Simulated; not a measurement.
# B2Cl6, PBE with spin-orbit coupling: a self-consistent calculation at fixed positions

Program: an electronic-structure code (development build), plane waves with its own PAW datasets. The cell is strained, with displaced atoms. It was generated, and needn't be a real material.

## Input

Lengths are in Å, energies in eV and positions fractional. Keys for the starting density, mixing and convergence are left out.

```yaml
crystal:
  lattice:
    - [6.045303, -0.046336, 0.091541]
    - [-3.06278, 5.325441, 0.010997]
    - [0.098444, 0.070492, 6.634515]
  atoms:
    - { symbol: B, position: [0.333976, 0.672126, 0.253445] }
    - { symbol: B, position: [0.671619, 0.343217, 0.742854] }
    - { symbol: Cl, position: [0.329067, 0.002103, 0.251218] }
    - { symbol: Cl, position: [0.332076, 0.32663, 0.752299] }
    - { symbol: Cl, position: [0.996334, 0.334944, 0.253688] }
    - { symbol: Cl, position: [0.668661, 0.002634, 0.748886] }
    - { symbol: Cl, position: [0.665404, 0.660045, 0.246384] }
    - { symbol: Cl, position: [0.000459, 0.667797, 0.746995] }
kpoints:
  mp_grid: { grid: [4, 4, 3], shift: [0.5, 0.5, 0.0] }
magnetization:
  noncollinear: true
  spin_orbit: true
scf:
  occupations: { method: fermi_dirac }
hamiltonian:
  pseudopotentials: { kind: paw_fr }
  xc: pbe
basis:
  ecutwfc: 420
```

## Result

- Free energy: -6792.0340 eV per cell, -849.0043 eV per atom (its zero depends on the PAW datasets)
- Energy extrapolated to zero smearing: -6792.0340 eV per cell
- Valence electrons: 48
- k-points at the start of the run: 24
- Spin: spinor wavefunctions, with every site's spin moment under 0.01 μB

Electrons near each atom are the smooth valence density's integral over a sphere (radii in Å: B 1.15, Cl 1.28). The spheres may overlap, only waves up to 11 Å⁻¹ are summed, and the values aren't ionic charges.

| Atom | Electrons |
|---|---|
| B 1 | 2.29 |
| B 2 | 2.36 |
| Cl 3 | 6.10 |
| Cl 4 | 6.12 |
| Cl 5 | 6.11 |
| Cl 6 | 6.10 |
| Cl 7 | 6.11 |
| Cl 8 | 6.13 |

Long-wave Fourier components of the smooth valence density, as its integral over the cell times exp(-iG·r), in electrons:

| h k l | d, Å | Re | Im |
|---|---|---|---|
| 0 0 1 | 6.631 | -0.27 | 0.01 |
| 0 1 0 | 5.301 | -2.06 | -0.26 |
| 1 -1 0 | 5.286 | -1.99 | -0.65 |
| 1 0 0 | 5.215 | -1.78 | 0.09 |
| 0 1 1 | 4.185 | 2.95 | 0.37 |
| 1 0 1 | 4.174 | -3.18 | 0.04 |
| 1 -1 1 | 4.165 | 3.15 | 0.06 |
| 1 -1 -1 | 4.102 | -2.39 | -0.03 |
| 0 1 -1 | 4.097 | -2.91 | -0.22 |
| 1 0 -1 | 4.028 | 2.65 | -0.03 |
| 0 0 2 | 3.316 | -26.0 | -0.09 |
| 1 -2 0 | 3.072 | -8.32 | 0.20 |
| 1 1 0 | 3.030 | -8.20 | -0.27 |
| 2 -1 0 | 3.021 | -8.75 | -0.07 |

This state isn't known to be the ground state.
